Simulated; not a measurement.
# Cl6CuSn, r2SCAN: a self-consistent calculation at fixed positions

Program: an electronic-structure code (development build), plane waves with its own PAW datasets. The cell is a known structure type with other elements put in, then strained and with its atoms displaced. It was generated, and needn't be a real material.

## Input

Lengths are in Å, energies in eV and positions fractional. Keys for the starting density, mixing and convergence are left out.

```yaml
crystal:
  lattice:
    - [3.230318, 5.744562, 0.00609]
    - [-3.340739, 5.808313, -0.004117]
    - [-3.294767, 1.958373, 5.750989]
  atoms:
    - { symbol: Cl, position: [0.413647, 0.566855, 0.251884] }
    - { symbol: Cl, position: [0.028593, 0.163061, 0.257927] }
    - { symbol: Cl, position: [0.81379, 0.783669, 0.231615] }
    - { symbol: Cl, position: [0.576471, 0.441388, 0.745073] }
    - { symbol: Cl, position: [0.002271, 0.818471, 0.742724] }
    - { symbol: Cl, position: [0.184186, 0.271918, 0.745747] }
    - { symbol: Cu, position: [0.52911, 0.994824, 0.490593] }
    - { symbol: Sn, position: [0.982719, 0.021903, 0.981542] }
kpoints:
  mp_grid: { grid: [4, 4, 3], shift: [0.5, 0.5, 0.0] }
magnetization:
  spin_polarized: false
scf:
  occupations: { method: cold, width: 0.0687 }
  lower_state_search: "off"
hamiltonian:
  pseudopotentials: { kind: paw }
  xc: r2scan
basis:
  ecutwfc: 500
```

## Result

- Free energy: -19175.1790 eV per cell, -2396.8974 eV per atom (its zero depends on the PAW datasets)
- Energy extrapolated to zero smearing: -19175.1797 eV per cell
- Valence electrons: 75
- k-points at the start of the run: 24
- Spin: not polarised

Electrons near each atom are the smooth valence density's integral over a sphere (radii in Å: Cl 1.28, Cu 1.40, Sn 1.40). The spheres may overlap, only waves up to 11 Å⁻¹ are summed, and the values aren't ionic charges.

| Atom | Electrons |
|---|---|
| Cl 1 | 6.12 |
| Cl 2 | 6.11 |
| Cl 3 | 6.17 |
| Cl 4 | 6.18 |
| Cl 5 | 6.11 |
| Cl 6 | 6.10 |
| Cu 7 | 17.62 |
| Sn 8 | 12.05 |

Long-wave Fourier components of the smooth valence density, as its integral over the cell times exp(-iG·r), in electrons:

| h k l | d, Å | Re | Im |
|---|---|---|---|
| 0 0 1 | 5.756 | -6.05 | 0.30 |
| 1 1 0 | 5.477 | -0.02 | 3.83 |
| 0 1 1 | 5.459 | -0.13 | -3.61 |
| 1 0 0 | 5.387 | 0.17 | 2.94 |
| 1 1 1 | 4.801 | 22.4 | -0.62 |
| 0 1 0 | 4.796 | 22.7 | -0.48 |
| 1 0 -1 | 4.730 | 22.9 | -3.37 |
| 1 1 -1 | 3.457 | 26.1 | -3.79 |
| 0 1 2 | 3.450 | 28.6 | 2.90 |
| 1 0 1 | 3.438 | 26.3 | 0.64 |
| 1 2 1 | 3.350 | 13.1 | 0.48 |
| 2 1 0 | 3.294 | 13.0 | -3.82 |
| 1 -1 -1 | 3.285 | 13.1 | -1.89 |
| 0 1 -1 | 2.965 | -10.2 | 0.48 |

This state isn't known to be the ground state.
